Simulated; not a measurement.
# Al2NdGe2, RPBE: a self-consistent calculation at fixed positions

Program: an electronic-structure code (development build), plane waves with its own PAW datasets. The cell is a known structure type with other elements put in, at an estimated volume. It was generated, and needn't be a real material.

## Input

Lengths are in Å, energies in eV and positions fractional. Keys for the starting density, mixing and convergence are left out.

```yaml
crystal:
  lattice:
    - [4.216195, 0.0, 0.0]
    - [-2.108097, 3.651336, 0.0]
    - [0.0, 0.0, 6.704358]
  atoms:
    - { symbol: Al, position: [0.3333, 0.6667, 0.6415] }
    - { symbol: Al, position: [0.6667, 0.3333, 0.3585] }
    - { symbol: Nd, position: [0.0, 0.0, 0.0] }
    - { symbol: Ge, position: [0.3333, 0.6667, 0.25137] }
    - { symbol: Ge, position: [0.6667, 0.3333, 0.74863] }
kpoints:
  mp_grid: { grid: [5, 5, 3], shift: [0.0, 0.0, 0.0] }
magnetization:
  spin_polarized: false
scf:
  occupations: { method: fermi_dirac, width: 0.0112 }
  lower_state_search: "off"
hamiltonian:
  pseudopotentials: { kind: paw }
  xc: rpbe
basis:
  ecutwfc: 420
```

## Result

- Free energy: -17023.5441 eV per cell, -3404.7088 eV per atom (its zero depends on the PAW datasets)
- Energy extrapolated to zero smearing: -17023.5379 eV per cell
- Valence electrons: 48
- k-points at the start of the run: 24
- Spin: not polarised

Electrons near each atom are the smooth valence density's integral over a sphere (radii in Å: Al 1.40, Nd 1.40, Ge 1.40). The spheres may overlap, only waves up to 11 Å⁻¹ are summed, and the values aren't ionic charges.

| Atom | Electrons |
|---|---|
| Al 1 | 2.17 |
| Al 2 | 2.17 |
| Nd 3 | 11.61 |
| Ge 4 | 13.28 |
| Ge 5 | 13.28 |

Long-wave Fourier components of the smooth valence density, as its integral over the cell times exp(-iG·r), in electrons:

| h k l | d, Å | Re | Im |
|---|---|---|---|
| 0 0 1 | 6.704 | 8.80 | 0.00 |
| 1 0 0 | 3.651 | -3.59 | 0.00 |
| 0 1 0 | 3.651 | -3.59 | 0.00 |
| 1 -1 0 | 3.651 | -3.60 | 0.00 |
| 0 0 2 | 3.352 | -13.5 | 0.00 |
| 1 0 1 | 3.207 | -9.10 | 0.00 |
| 1 0 -1 | 3.207 | 24.2 | 0.00 |
| 0 1 1 | 3.207 | 24.2 | 0.00 |
| 0 1 -1 | 3.207 | -9.10 | 0.00 |
| 1 -1 1 | 3.207 | 24.2 | 0.00 |
| 1 -1 -1 | 3.207 | -9.09 | 0.00 |
| 1 0 2 | 2.469 | 13.6 | 0.00 |
| 1 0 -2 | 2.469 | 13.4 | 0.00 |
| 0 1 2 | 2.469 | 13.4 | 0.00 |

This state isn't known to be the ground state.
